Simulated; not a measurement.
# BaCoO3, a composed functional: a self-consistent calculation at fixed positions

Program: an electronic-structure code (development build), plane waves with its own PAW datasets. The cell is a known structure type with other elements put in, at an estimated volume. It was generated, and needn't be a real material.

## Input

Lengths are in Å, energies in eV and positions fractional. Keys for the starting density, mixing and convergence are left out.

```yaml
crystal:
  lattice:
    - [3.95383225, 0.0, 0.0]
    - [0.0, 3.95383225, 0.0]
    - [0.0, 0.0, 4.00406653]
  atoms:
    - { symbol: Ba, position: [0.0, 0.0, 0.0] }
    - { symbol: Co, position: [0.5, 0.5, 0.476] }
    - { symbol: O, position: [0.5, 0.5, 0.043] }
    - { symbol: O, position: [0.0, 0.5, 0.533] }
    - { symbol: O, position: [0.5, 0.0, 0.533] }
kpoints:
  mp_grid: { grid: [3, 3, 3], shift: [0, 0, 0] }
magnetization:
  spin_polarized: false
scf:
  occupations: { method: fermi_dirac }
hamiltonian:
  pseudopotentials: { kind: paw }
  xc:
    exchange: pbe
    correlation: pbe
    exx: { coeff: 0.343, omega: 0.154 }
basis:
  ecutwfc: 420
```

## Result

The hybrid ran on the mesh above. Its free energy and density were then corrected to a 5×5×5 mesh, by adding the change that a PBE run showed between the two meshes.

- Free energy: -12780.3193 eV per cell, -2556.0639 eV per atom (its zero depends on the PAW datasets)
- Valence electrons: 45
- k-points at the start of the run: 6
- Spin: not polarised

Electrons near each atom are the smooth valence density's integral over a sphere (radii in Å: Ba 1.40, Co 1.39, O 0.95). The spheres may overlap, only waves up to 11 Å⁻¹ are summed, and the values aren't ionic charges.

| Atom | Electrons |
|---|---|
| Ba 1 | 7.41 |
| Co 2 | 17.30 |
| O 3 | 5.69 |
| O 4 | 5.63 |
| O 5 | 5.63 |

Long-wave Fourier components of the smooth valence density, as the integral over the cell of the density times exp(-iG·r), in electrons:

| h k l | d, Å | Re | Im |
|---|---|---|---|
| 0 0 1 | 4.004 | -13.6 | -1.36 |
| 0 1 0 | 3.954 | -13.7 | 0.00 |
| 1 0 0 | 3.954 | -13.7 | 0.00 |
| 0 1 1 | 2.813 | 10.6 | 3.00 |
| 0 1 -1 | 2.813 | 10.6 | -3.00 |
| 1 0 1 | 2.813 | 10.6 | 3.00 |
| 1 0 -1 | 2.813 | 10.6 | -3.00 |
| 1 1 0 | 2.796 | 10.6 | 0.00 |
| 1 -1 0 | 2.796 | 10.6 | 0.00 |
| 1 1 1 | 2.292 | 1.70 | -4.09 |
| 1 1 -1 | 2.292 | 1.70 | 4.09 |
| 1 -1 1 | 2.292 | 1.70 | -4.09 |
| 1 -1 -1 | 2.292 | 1.70 | 4.09 |
| 0 0 2 | 2.002 | 18.0 | -1.13 |

This state isn't known to be the ground state. Spin polarisation was switched off, and a magnetic state may lie much lower.
